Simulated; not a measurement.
# F2Br6, r2SCAN: a self-consistent calculation at fixed positions

Program: an electronic-structure code (development build), plane waves with its own PAW datasets. The cell is a known structure type with other elements put in, at an estimated volume, with no exact symmetry. It was generated, and needn't be a real material.

## Input

Lengths are in Å, energies in eV and positions fractional. Keys for the starting density, mixing and convergence are left out.

```yaml
crystal:
  lattice:
    - [3.81735611, 6.50944803, -0.09432349]
    - [-3.77536746, 6.48520594, -0.18821577]
    - [0.05196825, -0.09028803, 4.16795097]
  atoms:
    - { symbol: F, position: [0.320472, 0.32734, 0.219448] }
    - { symbol: F, position: [0.666778, 0.662188, 0.722511] }
    - { symbol: Br, position: [0.3661, 0.891646, 0.256316] }
    - { symbol: Br, position: [0.076708, 0.289811, 0.710293] }
    - { symbol: Br, position: [0.729943, 0.354459, 0.26376] }
    - { symbol: Br, position: [0.622331, 0.119531, 0.760323] }
    - { symbol: Br, position: [0.912643, 0.677245, 0.260186] }
    - { symbol: Br, position: [0.275791, 0.613313, 0.757124] }
kpoints:
  mp_grid: { grid: [3, 3, 4], shift: [0.5, 0.5, 0.0] }
magnetization:
  spin_polarized: false
scf:
  occupations: { method: fermi_dirac }
  lower_state_search: "off"
hamiltonian:
  pseudopotentials: { kind: paw }
  xc: r2scan
basis:
  ecutwfc: 500
```

## Result

- Free energy: -18366.7950 eV per cell, -2295.8494 eV per atom (its zero depends on the PAW datasets)
- Energy extrapolated to zero smearing: -18366.5593 eV per cell
- Valence electrons: 56
- k-points at the start of the run: 19
- Spin: not polarised

Electrons near each atom are the smooth valence density's integral over a sphere (radii in Å: F 0.96, Br 1.40). The spheres may overlap, only waves up to 11 Å⁻¹ are summed, and the values aren't ionic charges.

| Atom | Electrons |
|---|---|
| F 1 | 6.52 |
| F 2 | 6.52 |
| Br 3 | 5.67 |
| Br 4 | 5.67 |
| Br 5 | 5.67 |
| Br 6 | 5.69 |
| Br 7 | 5.66 |
| Br 8 | 5.66 |

Long-wave Fourier components of the smooth valence density, as its integral over the cell times exp(-iG·r), in electrons:

| h k l | d, Å | Re | Im |
|---|---|---|---|
| 1 0 0 | 6.574 | -5.86 | -0.20 |
| 0 1 0 | 6.533 | -9.74 | -1.69 |
| 1 1 0 | 6.493 | -7.13 | -0.93 |
| 0 0 1 | 4.164 | -1.26 | -0.09 |
| 1 -1 0 | 3.795 | 0.95 | 0.05 |
| 2 1 0 | 3.772 | 2.72 | 0.10 |
| 1 2 0 | 3.748 | 6.86 | -0.89 |
| 0 1 -1 | 3.583 | 4.47 | -0.77 |
| 1 1 -1 | 3.576 | -2.58 | 1.85 |
| 1 0 -1 | 3.518 | 4.06 | -1.05 |
| 1 0 1 | 3.517 | -5.97 | -2.48 |
| 0 1 1 | 3.444 | -3.71 | -1.45 |
| 1 1 1 | 3.438 | 3.54 | 3.88 |
| 2 0 0 | 3.287 | -9.51 | -0.08 |

This state isn't known to be the ground state.
